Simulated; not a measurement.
# Pr4Te4, PBE: a self-consistent calculation at fixed positions

Program: an electronic-structure code (development build), plane waves with its own PAW datasets. The cell is strained, with displaced atoms. It was generated, and needn't be a real material.

## Input

Lengths are in Å, energies in eV and positions fractional. Keys for the starting density, mixing and convergence are left out.

```yaml
crystal:
  lattice:
    - [-3.339113, 3.232174, 6.314899]
    - [3.163004, -3.229974, 6.225744]
    - [3.165646, 3.145661, -0.043477]
  atoms:
    - { symbol: Pr, position: [0.992944, 0.988895, 0.003082] }
    - { symbol: Pr, position: [0.983985, 0.504437, 0.507766] }
    - { symbol: Pr, position: [0.495575, 0.999362, 0.50306] }
    - { symbol: Pr, position: [0.506953, 0.503761, 0.024738] }
    - { symbol: Te, position: [0.250095, 0.256168, 0.030981] }
    - { symbol: Te, position: [0.249915, 0.74555, 0.527686] }
    - { symbol: Te, position: [0.738042, 0.239344, 0.512928] }
    - { symbol: Te, position: [0.763182, 0.750186, 0.006213] }
kpoints:
  mp_grid: { grid: [3, 3, 4], shift: [0.5, 0.5, 0.0] }
magnetization:
  spin_polarized: false
scf:
  occupations: { method: fermi_dirac }
  lower_state_search: "off"
hamiltonian:
  pseudopotentials: { kind: paw }
  xc: pbe
basis:
  ecutwfc: 420
```

## Result

- Free energy: -55667.5452 eV per cell, -6958.4432 eV per atom (its zero depends on the PAW datasets)
- Energy extrapolated to zero smearing: -55666.5529 eV per cell
- Valence electrons: 116
- k-points at the start of the run: 19
- Spin: not polarised

Electrons near each atom are the smooth valence density's integral over a sphere (radii in Å: Pr 1.40, Te 1.40). The spheres may overlap, only waves up to 11 Å⁻¹ are summed, and the values aren't ionic charges.

| Atom | Electrons |
|---|---|
| Pr 1 | 10.44 |
| Pr 2 | 10.43 |
| Pr 3 | 10.43 |
| Pr 4 | 10.42 |
| Te 5 | 14.23 |
| Te 6 | 14.25 |
| Te 7 | 14.26 |
| Te 8 | 14.30 |

Long-wave Fourier components of the smooth valence density, as its integral over the cell times exp(-iG·r), in electrons:

| h k l | d, Å | Re | Im |
|---|---|---|---|
| 1 0 0 | 7.470 | 0.06 | 1.70 |
| 0 1 0 | 7.331 | 0.00 | 1.43 |
| 1 1 0 | 6.269 | -0.15 | 3.49 |
| 1 -1 0 | 4.583 | 0.03 | -2.05 |
| 0 0 1 | 4.462 | -0.11 | -0.65 |
| 1 0 -1 | 3.859 | 2.61 | -0.98 |
| 2 1 0 | 3.831 | -3.50 | 1.08 |
| 0 1 -1 | 3.823 | 1.98 | -0.12 |
| 1 0 1 | 3.803 | 1.22 | 1.30 |
| 0 1 1 | 3.800 | -3.56 | 1.66 |
| 1 2 0 | 3.775 | 1.53 | 2.36 |
| 2 0 0 | 3.735 | -15.4 | 2.06 |
| 1 1 -1 | 3.669 | -14.9 | -3.06 |
| 0 2 0 | 3.665 | -15.4 | -0.90 |

This state isn't known to be the ground state.
